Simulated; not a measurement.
# Rh3Pa, a composed functional: a self-consistent calculation at fixed positions

Program: an electronic-structure code (development build), plane waves with its own PAW datasets. The cell matches entry 1523566 of the Crystallography Open Database, at 0.981 times its volume per atom.

## Input

Lengths are in Å, energies in eV and positions fractional. Keys for the starting density, mixing and convergence are left out.

```yaml
crystal:
  lattice:
    - [4.011861, 0.0, 0.0]
    - [0.0, 4.011861, 0.0]
    - [0.0, 0.0, 4.011861]
  atoms:
    - { symbol: Rh, position: [0.0, 0.5, 0.5] }
    - { symbol: Rh, position: [0.5, 0.0, 0.5] }
    - { symbol: Rh, position: [0.5, 0.5, 0.0] }
    - { symbol: Pa, position: [0.0, 0.0, 0.0] }
kpoints:
  mp_grid: { grid: [5, 5, 5], shift: [0.0, 0.0, 0.0] }
magnetization:
  spin_polarized: false
scf:
  occupations: { method: cold, width: 0.2209 }
  lower_state_search: "off"
hamiltonian:
  pseudopotentials: { kind: paw }
  xc: { exchange: slater, correlation: pbe }
basis:
  ecutwfc: 420
```

## Result

- Free energy: -31860.9245 eV per cell, -7965.2311 eV per atom (its zero depends on the PAW datasets)
- Energy extrapolated to zero smearing: -31860.9157 eV per cell
- Valence electrons: 64
- k-points at the start of the run: 10
- Spin: not polarised

Electrons near each atom are the smooth valence density's integral over a sphere (radii in Å: Rh 1.40, Pa 1.40). The spheres may overlap, only waves up to 11 Å⁻¹ are summed, and the values aren't ionic charges.

| Atom | Electrons |
|---|---|
| Rh 1 | 16.42 |
| Rh 2 | 16.42 |
| Rh 3 | 16.42 |
| Pa 4 | 9.97 |

Long-wave Fourier components of the smooth valence density, as its integral over the cell times exp(-iG·r), in electrons:

| h k l | d, Å | Re | Im |
|---|---|---|---|
| 0 0 1 | 4.012 | -5.83 | 0.00 |
| 0 1 0 | 4.012 | -5.83 | 0.00 |
| 1 0 0 | 4.012 | -5.83 | 0.00 |
| 0 1 1 | 2.837 | -5.98 | 0.00 |
| 0 1 -1 | 2.837 | -5.98 | 0.00 |
| 1 0 1 | 2.837 | -5.98 | 0.00 |
| 1 0 -1 | 2.837 | -5.98 | 0.00 |
| 1 1 0 | 2.837 | -5.98 | 0.00 |
| 1 -1 0 | 2.837 | -5.98 | 0.00 |
| 1 1 1 | 2.316 | 26.8 | 0.00 |
| 1 1 -1 | 2.316 | 26.8 | 0.00 |
| 1 -1 1 | 2.316 | 26.8 | 0.00 |
| 1 -1 -1 | 2.316 | 26.8 | 0.00 |
| 0 0 2 | 2.006 | 21.5 | 0.00 |

This state isn't known to be the ground state.
